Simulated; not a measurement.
# O6Ba2MoCoErF3, PBEsol: a self-consistent calculation at fixed positions

Program: an electronic-structure code (development build), plane waves with its own PAW datasets. The cell is a stack of two films. It was generated, and needn't be a real material.

## Input

Lengths are in Å, energies in eV and positions fractional. Keys for the starting density, mixing and convergence are left out.

```yaml
crystal:
  lattice:
    - [5.972419, 0.056169, -0.163912]
    - [2.937566, -5.052634, -0.033061]
    - [-0.221507, -0.076297, 8.024796]
  atoms:
    - { symbol: O, position: [0.554483, 0.644011, 0.355532] }
    - { symbol: O, position: [0.903799, 0.451085, 0.079107] }
    - { symbol: O, position: [0.02027, 0.866983, 0.070301] }
    - { symbol: O, position: [0.593622, 0.077014, 0.389538] }
    - { symbol: O, position: [0.122401, 0.093024, 0.364095] }
    - { symbol: O, position: [0.400159, 0.438228, 0.095791] }
    - { symbol: Ba, position: [0.119789, 0.591071, 0.379097] }
    - { symbol: Ba, position: [0.437654, 0.952827, 0.076982] }
    - { symbol: Mo, position: [0.436098, 0.914227, 0.487241] }
    - { symbol: Co, position: [0.816911, 0.280549, 0.221173] }
    - { symbol: Er, position: [0.212704, 0.337592, 0.730157] }
    - { symbol: F, position: [0.519614, 0.175032, 0.877941] }
    - { symbol: F, position: [0.060218, 0.1912, 0.89311] }
    - { symbol: F, position: [0.041563, 0.636259, 0.911194] }
kpoints:
  mp_grid: { grid: [4, 4, 3], shift: [0.5, 0.5, 0.5] }
magnetization:
  spin_polarized: false
scf:
  occupations: { method: fermi_dirac }
  lower_state_search: "off"
hamiltonian:
  pseudopotentials: { kind: paw }
  xc: pbesol
basis:
  ecutwfc: 420
```

## Result

- Free energy: -39448.3819 eV per cell, -2817.7416 eV per atom (its zero depends on the PAW datasets)
- Energy extrapolated to zero smearing: -39447.9475 eV per cell
- Valence electrons: 130
- k-points at the start of the run: 24
- Spin: not polarised

Electrons near each atom are the smooth valence density's integral over a sphere (radii in Å: O 0.95, Ba 1.40, Mo 1.40, Co 1.39, Er 1.40, F 0.96). The spheres may overlap, only waves up to 11 Å⁻¹ are summed, and the values aren't ionic charges.

| Atom | Electrons |
|---|---|
| O 1 | 5.72 |
| O 2 | 5.46 |
| O 3 | 5.29 |
| O 4 | 5.61 |
| O 5 | 5.67 |
| O 6 | 5.34 |
| Ba 7 | 7.39 |
| Ba 8 | 7.47 |
| Mo 9 | 13.71 |
| Co 10 | 16.80 |
| Er 11 | 20.55 |
| F 12 | 6.77 |
| F 13 | 6.70 |
| F 14 | 6.61 |

Long-wave Fourier components of the smooth valence density, as its integral over the cell times exp(-iG·r), in electrons:

| h k l | d, Å | Re | Im |
|---|---|---|---|
| 0 0 1 | 8.015 | 8.83 | -14.9 |
| 1 0 0 | 5.185 | 4.44 | -18.7 |
| 1 1 0 | 5.103 | -19.5 | -5.96 |
| 0 1 0 | 5.079 | -1.72 | -27.4 |
| 1 0 -1 | 4.471 | -11.3 | 2.18 |
| 1 1 -1 | 4.380 | 24.7 | 38.7 |
| 0 1 1 | 4.326 | -0.46 | -14.4 |
| 0 1 -1 | 4.255 | -17.6 | -4.30 |
| 1 0 1 | 4.245 | 43.4 | 8.33 |
| 1 1 1 | 4.233 | -11.3 | -20.7 |
| 0 0 2 | 4.007 | -5.81 | 12.9 |
| 1 0 -2 | 3.262 | -14.3 | 0.36 |
| 1 1 -2 | 3.211 | 0.14 | 5.38 |
| 0 1 2 | 3.175 | 14.3 | 38.4 |

This state isn't known to be the ground state.
